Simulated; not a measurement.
# Bi2CdSnTe4, r2SCAN: a self-consistent calculation at fixed positions

Program: an electronic-structure code (development build), plane waves with its own PAW datasets. The cell is a known structure type with other elements put in, at an estimated volume. It was generated, and needn't be a real material.

## Input

Lengths are in Å, energies in eV and positions fractional. Keys for the starting density, mixing and convergence are left out.

```yaml
crystal:
  lattice:
    - [-4.184445, 4.184445, 3.584517]
    - [4.184445, -4.184445, 3.584517]
    - [4.184445, 4.184445, -3.584517]
  atoms:
    - { symbol: Bi, position: [0.5, 0.0, 0.5] }
    - { symbol: Bi, position: [0.0, 0.5, 0.5] }
    - { symbol: Cd, position: [0.5, 0.5, 0.0] }
    - { symbol: Sn, position: [0.0, 0.0, 0.0] }
    - { symbol: Te, position: [0.42166, 0.42166, 0.36418] }
    - { symbol: Te, position: [0.57834, 0.94252, 0.0] }
    - { symbol: Te, position: [0.05748, 0.05748, 0.63582] }
    - { symbol: Te, position: [0.94252, 0.57834, 0.0] }
kpoints:
  mp_grid: { grid: [4, 4, 3], shift: [0.0, 0.0, 0.0] }
magnetization:
  spin_polarized: false
scf:
  occupations: { method: cold, width: 0.0853 }
  lower_state_search: "off"
hamiltonian:
  pseudopotentials: { kind: paw }
  xc: r2scan
basis:
  ecutwfc: 500
```

## Result

- Free energy: -67108.1079 eV per cell, -8388.5135 eV per atom (its zero depends on the PAW datasets)
- Energy extrapolated to zero smearing: -67108.1086 eV per cell
- Valence electrons: 128
- k-points at the start of the run: 17
- Spin: not polarised

Electrons near each atom are the smooth valence density's integral over a sphere (radii in Å: Bi 1.40, Cd 1.40, Sn 1.40, Te 1.40). The spheres may overlap, only waves up to 11 Å⁻¹ are summed, and the values aren't ionic charges.

| Atom | Electrons |
|---|---|
| Bi 1 | 12.63 |
| Bi 2 | 12.63 |
| Cd 3 | 18.73 |
| Sn 4 | 12.29 |
| Te 5 | 14.10 |
| Te 6 | 14.10 |
| Te 7 | 14.10 |
| Te 8 | 14.10 |

Long-wave Fourier components of the smooth valence density, as its integral over the cell times exp(-iG·r), in electrons:

| h k l | d, Å | Re | Im |
|---|---|---|---|
| 0 0 1 | 5.918 | 14.2 | 0.00 |
| 1 -1 0 | 5.918 | 14.2 | 0.00 |
| 0 1 0 | 5.444 | -4.54 | 0.00 |
| 0 1 -1 | 5.444 | -4.53 | 0.01 |
| 1 0 0 | 5.444 | -4.54 | 0.00 |
| 1 0 -1 | 5.444 | -4.53 | 0.01 |
| 1 -1 1 | 4.184 | 15.8 | 0.00 |
| 1 -1 -1 | 4.184 | 15.8 | 0.00 |
| 1 1 -1 | 3.584 | -0.17 | -0.01 |
| 0 1 1 | 3.318 | -6.23 | 28.0 |
| 0 1 -2 | 3.318 | -6.23 | 28.0 |
| 1 0 1 | 3.318 | -6.23 | 28.0 |
| 1 0 -2 | 3.318 | -6.23 | 28.0 |
| 1 -2 0 | 3.318 | -6.22 | 27.9 |

This state isn't known to be the ground state.
